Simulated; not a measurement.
# MgLi2, a composed functional: a self-consistent calculation at fixed positions

Program: an electronic-structure code (development build), plane waves with its own PAW datasets. The system is an isolated atom, molecule or cluster in a periodic box.

## Input

Lengths are in Å, energies in eV and positions fractional. Keys for the starting density, mixing and convergence are left out.

```yaml
crystal:
  lattice:
    - [13.244478, 0.0, 0.0]
    - [0.0, 12.790647, 0.0]
    - [0.0, 0.0, 14.32726]
  atoms:
    - { symbol: Mg, position: [0.567381564, 0.560683897, 0.429313325] }
    - { symbol: Li, position: [0.589047664, 0.574466469, 0.62010535] }
    - { symbol: Li, position: [0.410952336, 0.425533531, 0.37989465] }
kpoints:
  mp_grid: { grid: [1, 1, 1], shift: [0.0, 0.0, 0.0] }
magnetization:
  spin_polarized: false
scf:
  occupations: { method: fermi_dirac, width: 0.039 }
  lower_state_search: "off"
hamiltonian:
  pseudopotentials: { kind: paw }
  xc: { exchange: rpbe, correlation: pbe }
basis:
  ecutwfc: 420
```

## Result

- Free energy: -2333.7510 eV per cell, -777.9170 eV per atom (its zero depends on the PAW datasets)
- Energy extrapolated to zero smearing: -2333.7491 eV per cell
- Valence electrons: 16
- k-points at the start of the run: 1
- Spin: not polarised

Electrons near each atom are the smooth valence density's integral over a sphere (radii in Å: Mg 1.40, Li 1.40). The spheres may overlap, only waves up to 11 Å⁻¹ are summed, and the values aren't ionic charges.

| Atom | Electrons |
|---|---|
| Mg 1 | 8.73 |
| Li 2 | 2.33 |
| Li 3 | 2.33 |

Long-wave Fourier components of the smooth valence density, as its integral over the cell times exp(-iG·r), in electrons:

| h k l | d, Å | Re | Im |
|---|---|---|---|
| 0 0 1 | 14.327 | -13.0 | -4.26 |
| 1 0 0 | 13.245 | -13.7 | 4.08 |
| 0 1 0 | 12.791 | -14.1 | 3.69 |
| 1 0 1 | 9.726 | 10.9 | 0.20 |
| 1 0 -1 | 9.726 | 11.6 | -7.50 |
| 0 1 1 | 9.541 | 11.3 | 0.59 |
| 0 1 -1 | 9.541 | 11.7 | -7.20 |
| 1 1 0 | 9.201 | 9.45 | -6.86 |
| 1 -1 0 | 9.201 | 14.8 | -0.41 |
| 1 1 1 | 7.742 | -7.56 | 3.14 |
| 1 1 -1 | 7.742 | -8.05 | 9.14 |
| 1 -1 1 | 7.742 | -12.0 | -3.66 |
| 1 -1 -1 | 7.742 | -12.3 | 4.40 |
| 0 0 2 | 7.164 | 6.24 | 6.99 |

This state isn't known to be the ground state.
